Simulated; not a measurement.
# Ga3Au3Ca, a composed functional: a self-consistent calculation at fixed positions

Program: an electronic-structure code (development build), plane waves with its own PAW datasets. The system is an isolated atom, molecule or cluster in a periodic box.

## Input

Lengths are in Å, energies in eV and positions fractional. Keys for the starting density, mixing and convergence are left out.

```yaml
crystal:
  lattice:
    - [16.102816, 0.0, 0.0]
    - [0.0, 14.973299, 0.0]
    - [0.0, 0.0, 15.413411]
  atoms:
    - { symbol: Ga, position: [0.333410879, 0.641438147, 0.461610367] }
    - { symbol: Ga, position: [0.401457275, 0.443808407, 0.651676453] }
    - { symbol: Au, position: [0.420716906, 0.554532784, 0.348323547] }
    - { symbol: Au, position: [0.666589121, 0.555701398, 0.45658953] }
    - { symbol: Au, position: [0.492357963, 0.358561853, 0.528060654] }
    - { symbol: Ca, position: [0.495800442, 0.555933122, 0.518188961] }
    - { symbol: Ga, position: [0.38599088, 0.419132079, 0.43047697] }
kpoints:
  mp_grid: { grid: [1, 1, 1], shift: [0, 0, 0] }
magnetization:
  spin_polarized: false
scf:
  occupations: { method: cold, width: 0.0167 }
hamiltonian:
  pseudopotentials: { kind: paw }
  xc:
    exchange: pbe
    correlation: pbe
    exx: { coeff: 0.115, omega: 0.217 }
basis:
  ecutwfc: 420
```

## Result

- Free energy: -52613.0614 eV per cell, -7516.1516 eV per atom (its zero depends on the PAW datasets)
- Valence electrons: 106
- k-points at the start of the run: 1
- Spin: not polarised

Electrons near each atom are the smooth valence density's integral over a sphere (radii in Å: Ga 1.40, Au 1.40, Ca 1.40). The spheres may overlap, only waves up to 11 Å⁻¹ are summed, and the values aren't ionic charges.

| Atom | Electrons |
|---|---|
| Ga 1 | 11.64 |
| Ga 2 | 11.59 |
| Au 3 | 17.85 |
| Au 4 | 17.73 |
| Au 5 | 17.81 |
| Ca 6 | 8.44 |
| Ga 7 | 11.90 |

Long-wave Fourier components of the smooth valence density, as its integral over the cell times exp(-iG·r), in electrons:

| h k l | d, Å | Re | Im |
|---|---|---|---|
| 1 0 0 | 16.103 | -80.4 | -20.5 |
| 0 0 1 | 15.413 | -88.0 | -14.1 |
| 0 1 0 | 14.973 | -87.0 | 0.75 |
| 1 0 1 | 11.135 | 63.2 | 21.5 |
| 1 0 -1 | 11.135 | 68.7 | 4.27 |
| 1 1 0 | 10.965 | 64.4 | 20.5 |
| 1 -1 0 | 10.965 | 67.0 | 8.99 |
| 0 1 1 | 10.740 | 83.1 | 12.5 |
| 0 1 -1 | 10.740 | 58.8 | -12.9 |
| 1 1 1 | 8.935 | -59.5 | -25.6 |
| 1 1 -1 | 8.935 | -44.0 | -2.54 |
| 1 -1 1 | 8.935 | -43.0 | -6.81 |
| 1 -1 -1 | 8.935 | -64.9 | 2.97 |
| 2 0 0 | 8.051 | 26.4 | 35.5 |

This state isn't known to be the ground state.
